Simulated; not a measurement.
# Rb2H4Mg, a composed functional: a self-consistent calculation at fixed positions

Program: an electronic-structure code (development build), plane waves with its own PAW datasets. The cell is a known structure type with other elements put in, at an estimated volume. It was generated, and needn't be a real material.

## Input

Lengths are in Å, energies in eV and positions fractional. Keys for the starting density, mixing and convergence are left out.

```yaml
crystal:
  lattice:
    - [0.0, 4.282222, 0.0]
    - [4.282222, 0.0, 0.0]
    - [2.141111, 2.141111, -7.30961]
  atoms:
    - { symbol: Rb, position: [0.358, 0.358, 0.284] }
    - { symbol: Rb, position: [0.642, 0.642, 0.716] }
    - { symbol: H, position: [0.5, 0.0, 0.0] }
    - { symbol: H, position: [0.0, 0.5, 0.0] }
    - { symbol: Mg, position: [0.0, 0.0, 0.0] }
    - { symbol: H, position: [0.137, 0.137, 0.726] }
    - { symbol: H, position: [0.863, 0.863, 0.274] }
kpoints:
  mp_grid: { grid: [5, 5, 3], shift: [0.0, 0.0, 0.5] }
magnetization:
  spin_polarized: false
scf:
  occupations: { method: fermi_dirac }
  lower_state_search: "off"
hamiltonian:
  pseudopotentials: { kind: paw }
  xc: { exchange: rpw86, correlation: pbe }
basis:
  ecutwfc: 420
```

## Result

- Free energy: -8607.8732 eV per cell, -1229.6962 eV per atom (its zero depends on the PAW datasets)
- Energy extrapolated to zero smearing: -8607.8732 eV per cell
- Valence electrons: 32
- k-points at the start of the run: 24
- Spin: not polarised

Electrons near each atom are the smooth valence density's integral over a sphere (radii in Å: Rb 1.40, H 0.66, Mg 1.40). The spheres may overlap, only waves up to 11 Å⁻¹ are summed, and the values aren't ionic charges.

| Atom | Electrons |
|---|---|
| Rb 1 | 7.46 |
| Rb 2 | 7.46 |
| H 3 | 0.65 |
| H 4 | 0.65 |
| Mg 5 | 8.88 |
| H 6 | 0.64 |
| H 7 | 0.64 |

Long-wave Fourier components of the smooth valence density, as the integral over the cell of the density times exp(-iG·r), in electrons:

| h k l | d, Å | Re | Im |
|---|---|---|---|
| 0 0 1 | 7.310 | 7.75 | 0.00 |
| 0 1 0 | 4.109 | 2.10 | 0.00 |
| 0 1 1 | 4.109 | 2.10 | 0.00 |
| 1 0 0 | 4.109 | 2.10 | 0.00 |
| 1 0 1 | 4.109 | 2.10 | 0.00 |
| 0 0 2 | 3.655 | -1.84 | 0.00 |
| 0 1 2 | 3.217 | 13.9 | 0.00 |
| 0 1 -1 | 3.217 | 13.9 | 0.00 |
| 1 0 2 | 3.217 | 13.9 | 0.00 |
| 1 0 -1 | 3.217 | 13.9 | 0.00 |
| 1 1 1 | 3.028 | 15.6 | 0.00 |
| 1 -1 0 | 3.028 | 15.6 | 0.00 |
| 1 1 0 | 2.797 | 3.40 | 0.00 |
| 1 1 2 | 2.797 | 3.40 | 0.00 |

This state isn't known to be the ground state.
